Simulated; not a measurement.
# NiO6K2Sr, PBE: a self-consistent calculation at fixed positions

Program: an electronic-structure code (development build), plane waves with its own PAW datasets. The cell is a known structure type with other elements put in, then strained and with its atoms displaced. It was generated, and needn't be a real material.

## Input

Lengths are in Å, energies in eV and positions fractional. Keys for the starting density, mixing and convergence are left out.

```yaml
crystal:
  lattice:
    - [5.804118, 0.031528, 0.026718]
    - [2.88728, 5.017865, -0.012972]
    - [2.890847, 1.642057, 4.761312]
  atoms:
    - { symbol: Ni, position: [0.500722, 0.495706, 0.508437] }
    - { symbol: O, position: [0.723665, 0.710858, 0.277917] }
    - { symbol: O, position: [0.277418, 0.721299, 0.724373] }
    - { symbol: O, position: [0.724887, 0.269722, 0.721753] }
    - { symbol: O, position: [0.278521, 0.275706, 0.726584] }
    - { symbol: O, position: [0.285788, 0.719545, 0.272496] }
    - { symbol: O, position: [0.72792, 0.281606, 0.285153] }
    - { symbol: K, position: [0.252791, 0.249511, 0.254335] }
    - { symbol: K, position: [0.751843, 0.752139, 0.749868] }
    - { symbol: Sr, position: [0.99671, 0.998155, 0.006602] }
kpoints:
  mp_grid: { grid: [4, 4, 4], shift: [0.0, 0.5, 0.0] }
magnetization:
  spin_polarized: false
scf:
  occupations: { method: fermi_dirac }
  lower_state_search: "off"
hamiltonian:
  pseudopotentials: { kind: paw }
  xc: pbe
basis:
  ecutwfc: 420
```

## Result

- Free energy: -15858.1087 eV per cell, -1585.8109 eV per atom (its zero depends on the PAW datasets)
- Energy extrapolated to zero smearing: -15857.8489 eV per cell
- Valence electrons: 82
- k-points at the start of the run: 32
- Spin: not polarised

Electrons near each atom are the smooth valence density's integral over a sphere (radii in Å: Ni 1.38, O 0.95, K 1.40, Sr 1.40). The spheres may overlap, only waves up to 11 Å⁻¹ are summed, and the values aren't ionic charges.

| Atom | Electrons |
|---|---|
| Ni 1 | 19.76 |
| O 2 | 5.52 |
| O 3 | 5.53 |
| O 4 | 5.53 |
| O 5 | 5.52 |
| O 6 | 5.50 |
| O 7 | 5.53 |
| K 8 | 7.87 |
| K 9 | 7.87 |
| Sr 10 | 8.41 |

Long-wave Fourier components of the smooth valence density, as its integral over the cell times exp(-iG·r), in electrons:

| h k l | d, Å | Re | Im |
|---|---|---|---|
| 0 0 1 | 4.756 | -14.2 | 0.61 |
| 0 1 0 | 4.741 | -14.3 | -0.47 |
| 1 1 1 | 4.734 | -15.2 | 0.46 |
| 1 0 0 | 4.717 | -14.2 | 0.30 |
| 1 0 1 | 4.122 | 19.5 | -1.19 |
| 1 1 0 | 4.117 | 19.6 | 0.18 |
| 0 1 1 | 4.069 | 19.6 | 0.86 |
| 0 1 -1 | 2.924 | 19.8 | 0.97 |
| 1 1 2 | 2.903 | 19.9 | -1.34 |
| 2 1 1 | 2.902 | 19.9 | -1.49 |
| 1 2 1 | 2.894 | 20.1 | 0.05 |
| 1 0 -1 | 2.893 | 19.6 | 0.30 |
| 1 -1 0 | 2.888 | 19.6 | -0.27 |
| 1 0 2 | 2.491 | -7.20 | 1.27 |

This state isn't known to be the ground state.
